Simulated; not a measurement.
# Nb2Te8, a composed functional: a self-consistent calculation at fixed positions

Program: an electronic-structure code (development build), plane waves with its own PAW datasets. The cell matches entry 1539312 of the Crystallography Open Database, at 1.008 times its volume per atom.

## Input

Lengths are in Å, energies in eV and positions fractional. Keys for the starting density, mixing and convergence are left out.

```yaml
crystal:
  lattice:
    - [6.51583341, 0.0, 0.0]
    - [0.0, 6.51583341, 0.0]
    - [0.0, 0.0, 6.85470888]
  atoms:
    - { symbol: Nb, position: [0.0, 0.0, 0.25] }
    - { symbol: Nb, position: [0.0, 0.0, 0.75] }
    - { symbol: Te, position: [0.1425, 0.3316, 0.0] }
    - { symbol: Te, position: [0.6684, 0.1425, 0.0] }
    - { symbol: Te, position: [0.8575, 0.6684, 0.0] }
    - { symbol: Te, position: [0.3316, 0.8575, 0.0] }
    - { symbol: Te, position: [0.8575, 0.3316, 0.5] }
    - { symbol: Te, position: [0.3316, 0.1425, 0.5] }
    - { symbol: Te, position: [0.1425, 0.6684, 0.5] }
    - { symbol: Te, position: [0.6684, 0.8575, 0.5] }
kpoints:
  mp_grid: { grid: [3, 3, 3], shift: [0.0, 0.0, 0.5] }
magnetization:
  spin_polarized: false
scf:
  occupations: { method: fermi_dirac }
  lower_state_search: "off"
hamiltonian:
  pseudopotentials: { kind: paw }
  xc:
    exchange: { pbe: { weight: 1.0, kappa: 0.599, mu: 0.1361 } }
    correlation: pbe
basis:
  ecutwfc: 420
```

## Result

- Free energy: -64202.4968 eV per cell, -6420.2497 eV per atom (its zero depends on the PAW datasets)
- Energy extrapolated to zero smearing: -64202.4284 eV per cell
- Valence electrons: 154
- k-points at the start of the run: 6
- Spin: not polarised

Electrons near each atom are the smooth valence density's integral over a sphere (radii in Å: Nb 1.40, Te 1.40). The spheres may overlap, only waves up to 11 Å⁻¹ are summed, and the values aren't ionic charges.

| Atom | Electrons |
|---|---|
| Nb 1 | 11.26 |
| Nb 2 | 11.26 |
| Te 3 | 14.07 |
| Te 4 | 14.07 |
| Te 5 | 14.07 |
| Te 6 | 14.07 |
| Te 7 | 14.07 |
| Te 8 | 14.07 |
| Te 9 | 14.07 |
| Te 10 | 14.07 |

Long-wave Fourier components of the smooth valence density, as its integral over the cell times exp(-iG·r), in electrons:

| h k l | d, Å | Re | Im |
|---|---|---|---|
| 0 1 0 | 6.516 | 29.7 | 0.00 |
| 1 0 0 | 6.516 | 29.7 | 0.00 |
| 1 1 0 | 4.607 | -11.1 | 0.00 |
| 1 -1 0 | 4.607 | -11.1 | 0.00 |
| 0 0 2 | 3.427 | 67.5 | 0.00 |
| 0 2 0 | 3.258 | -14.9 | 0.00 |
| 2 0 0 | 3.258 | -14.9 | 0.00 |
| 0 1 2 | 3.033 | -8.61 | 0.00 |
| 0 1 -2 | 3.033 | -8.61 | 0.00 |
| 1 0 2 | 3.033 | -8.61 | 0.00 |
| 1 0 -2 | 3.033 | -8.61 | 0.00 |
| 1 2 0 | 2.914 | 4.93 | 0.00 |
| 1 -2 0 | 2.914 | 4.93 | 0.00 |
| 2 1 0 | 2.914 | 4.93 | 0.00 |

This state isn't known to be the ground state.
